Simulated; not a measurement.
# Pt3Zn3Ba2O4, PBEsol: a self-consistent calculation at fixed positions

Program: an electronic-structure code (development build), plane waves with its own PAW datasets. The cell is a stack of two films. It was generated, and needn't be a real material.

## Input

Lengths are in Å, energies in eV and positions fractional. Keys for the starting density, mixing and convergence are left out.

```yaml
crystal:
  lattice:
    - [3.723443, 0.046537, 0.003604]
    - [-0.049972, -3.959282, 0.013096]
    - [0.013209, -0.044703, 13.467897]
  atoms:
    - { symbol: Pt, position: [0.607026, 0.011489, 0.078478] }
    - { symbol: Pt, position: [0.593342, 0.484078, 0.223823] }
    - { symbol: Pt, position: [0.600568, 0.984113, 0.376735] }
    - { symbol: Zn, position: [0.106444, 0.500756, 0.066501] }
    - { symbol: Zn, position: [0.055135, 0.99241, 0.217331] }
    - { symbol: Zn, position: [0.124374, 0.536238, 0.381681] }
    - { symbol: Ba, position: [0.457375, 0.767668, 0.594689] }
    - { symbol: Ba, position: [0.955173, 0.249206, 0.846269] }
    - { symbol: O, position: [0.918937, 0.224319, 0.525308] }
    - { symbol: O, position: [0.4646, 0.75901, 0.778581] }
    - { symbol: O, position: [0.879537, 0.256445, 0.638884] }
    - { symbol: O, position: [0.449373, 0.743378, 0.904775] }
kpoints:
  mp_grid: { grid: [5, 5, 2], shift: [0.0, 0.5, 0.5] }
magnetization:
  spin_polarized: false
scf:
  occupations: { method: fermi_dirac, width: 0.022 }
  lower_state_search: "off"
hamiltonian:
  pseudopotentials: { kind: paw }
  xc: pbesol
basis:
  ecutwfc: 420
```

## Result

- Free energy: -60963.2998 eV per cell, -5080.2750 eV per atom (its zero depends on the PAW datasets)
- Energy extrapolated to zero smearing: -60963.2979 eV per cell
- Valence electrons: 134
- k-points at the start of the run: 25
- Spin: not polarised

Electrons near each atom are the smooth valence density's integral over a sphere (radii in Å: Pt 1.40, Zn 1.40, Ba 1.40, O 0.95). The spheres may overlap, only waves up to 11 Å⁻¹ are summed, and the values aren't ionic charges.

| Atom | Electrons |
|---|---|
| Pt 1 | 16.94 |
| Pt 2 | 16.97 |
| Pt 3 | 16.90 |
| Zn 4 | 11.22 |
| Zn 5 | 11.44 |
| Zn 6 | 11.28 |
| Ba 7 | 7.46 |
| Ba 8 | 7.38 |
| O 9 | 5.54 |
| O 10 | 5.50 |
| O 11 | 5.59 |
| O 12 | 5.44 |

Long-wave Fourier components of the smooth valence density, as its integral over the cell times exp(-iG·r), in electrons:

| h k l | d, Å | Re | Im |
|---|---|---|---|
| 0 0 1 | 13.468 | 4.12 | -34.4 |
| 0 0 2 | 6.734 | -6.55 | -4.16 |
| 0 0 3 | 4.489 | -0.63 | -8.51 |
| 0 1 0 | 3.958 | 5.25 | 1.86 |
| 0 1 1 | 3.804 | -1.85 | 1.49 |
| 0 1 -1 | 3.791 | -0.36 | 3.82 |
| 1 0 0 | 3.723 | -10.1 | 10.4 |
| 1 0 1 | 3.590 | 0.23 | 0.99 |
| 1 0 -1 | 3.586 | -9.01 | -5.94 |
| 0 1 2 | 3.422 | -4.60 | -3.08 |
| 0 1 -2 | 3.402 | 12.4 | -2.37 |
| 0 0 4 | 3.367 | -17.4 | -10.6 |
| 1 0 2 | 3.261 | 10.3 | -6.16 |
| 1 0 -2 | 3.255 | -1.14 | 1.77 |

This state isn't known to be the ground state.
